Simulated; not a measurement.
# V4, PBE: a self-consistent calculation at fixed positions

Program: an electronic-structure code (development build), plane waves with its own PAW datasets. The cell is a known structure type with other elements put in, at an estimated volume. It was generated, and needn't be a real material.

## Input

Lengths are in Å, energies in eV and positions fractional. Keys for the starting density, mixing and convergence are left out.

```yaml
crystal:
  lattice:
    - [2.324523, 2.324523, 1.268121]
    - [2.324523, -2.324523, 1.268121]
    - [-2.324523, -2.324523, 3.804363]
  atoms:
    - { symbol: V, position: [0.0, 0.0, 0.0] }
    - { symbol: V, position: [0.5, 0.0, 0.5] }
    - { symbol: V, position: [0.125, 0.5, 0.625] }
    - { symbol: V, position: [0.625, 0.5, 0.125] }
kpoints:
  mp_grid: { grid: [6, 6, 4], shift: [0.5, 0.0, 0.5] }
magnetization:
  spin_polarized: false
scf:
  occupations: { method: fermi_dirac }
hamiltonian:
  pseudopotentials: { kind: paw }
  xc: pbe
basis:
  ecutwfc: 420
```

## Result

- Free energy: -11647.8154 eV per cell, -2911.9538 eV per atom (its zero depends on the PAW datasets)
- Energy extrapolated to zero smearing: -11647.7380 eV per cell
- Valence electrons: 52
- k-points at the start of the run: 72
- Spin: not polarised

Electrons near each atom are the smooth valence density's integral over a sphere (radii in Å: V 1.40). The spheres may overlap, only waves up to 11 Å⁻¹ are summed, and the values aren't ionic charges.

| Atom | Electrons |
|---|---|
| V 1 | 12.61 |
| V 2 | 12.61 |
| V 3 | 12.61 |
| V 4 | 12.61 |

Long-wave Fourier components of the smooth valence density, as its integral over the cell times exp(-iG·r), in electrons:

| h k l | d, Å | Re | Im |
|---|---|---|---|
| 1 1 -1 | 2.325 | 26.8 | 0.00 |
| 1 -1 -1 | 2.325 | 26.8 | 0.00 |
| 1 1 1 | 2.227 | 12.8 | -12.8 |
| 0 0 2 | 2.227 | 12.8 | -12.8 |
| 0 1 2 | 2.227 | 12.8 | 12.8 |
| 1 0 1 | 2.227 | 12.8 | 12.8 |
| 0 2 0 | 1.644 | 17.5 | 0.00 |
| 2 0 -2 | 1.644 | 17.5 | 0.00 |
| 0 1 -2 | 1.608 | 8.42 | -8.42 |
| 0 2 2 | 1.608 | 8.42 | -8.42 |
| 1 0 -3 | 1.608 | 8.42 | -8.42 |
| 1 2 1 | 1.608 | 8.42 | 8.42 |
| 1 -1 1 | 1.608 | 8.42 | -8.42 |
| 1 -1 -3 | 1.608 | 8.42 | 8.42 |

This state isn't known to be the ground state.
